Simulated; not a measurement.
# SeH2, a composed functional: a self-consistent calculation at fixed positions

Program: an electronic-structure code (development build), plane waves with its own PAW datasets. The system is an isolated atom, molecule or cluster in a periodic box.

## Input

Lengths are in Å, energies in eV and positions fractional. Keys for the starting density, mixing and convergence are left out.

```yaml
crystal:
  lattice:
    - [13.673948, 0.0, 0.0]
    - [0.0, 12.094706, 0.0]
    - [0.0, 0.0, 12.942747]
  atoms:
    - { symbol: Se, position: [0.538021794, 0.483141826, 0.451485172] }
    - { symbol: H, position: [0.427342457, 0.516858174, 0.481749775] }
    - { symbol: H, position: [0.572657543, 0.494859518, 0.548514828] }
kpoints:
  mp_grid: { grid: [1, 1, 1], shift: [0.0, 0.0, 0.0] }
magnetization:
  spin_polarized: false
scf:
  occupations: { method: fermi_dirac }
  lower_state_search: "off"
hamiltonian:
  pseudopotentials: { kind: paw }
  xc:
    exchange: { pbe: { weight: 1.0, kappa: 0.942, mu: 0.2048 } }
    correlation: pbesol
basis:
  ecutwfc: 420
```

## Result

- Free energy: -5500.9031 eV per cell, -1833.6344 eV per atom (its zero depends on the PAW datasets)
- Energy extrapolated to zero smearing: -5500.9031 eV per cell
- Valence electrons: 18
- k-points at the start of the run: 1
- Spin: not polarised

Electrons near each atom are the smooth valence density's integral over a sphere (radii in Å: Se 1.40, H 0.66). The spheres may overlap, only waves up to 11 Å⁻¹ are summed, and the values aren't ionic charges.

| Atom | Electrons |
|---|---|
| Se 1 | 15.26 |
| H 2 | 0.60 |
| H 3 | 0.82 |

Long-wave Fourier components of the smooth valence density, as its integral over the cell times exp(-iG·r), in electrons:

| h k l | d, Å | Re | Im |
|---|---|---|---|
| 1 0 0 | 13.674 | -17.0 | 3.72 |
| 0 0 1 | 12.943 | -16.8 | -4.55 |
| 0 1 0 | 12.095 | -17.3 | -1.58 |
| 1 0 1 | 9.400 | 16.8 | 0.89 |
| 1 0 -1 | 9.400 | 14.9 | -7.79 |
| 1 1 0 | 9.059 | 16.8 | -2.08 |
| 1 -1 0 | 9.059 | 16.0 | -5.11 |
| 0 1 1 | 8.837 | 15.7 | 5.86 |
| 0 1 -1 | 8.837 | 16.6 | -2.91 |
| 1 1 1 | 7.422 | -16.1 | -2.37 |
| 1 1 -1 | 7.422 | -15.2 | 6.20 |
| 1 -1 1 | 7.422 | -16.2 | 0.66 |
| 1 -1 -1 | 7.422 | -13.6 | 8.82 |
| 2 0 0 | 6.837 | 14.2 | -6.80 |

This state isn't known to be the ground state.
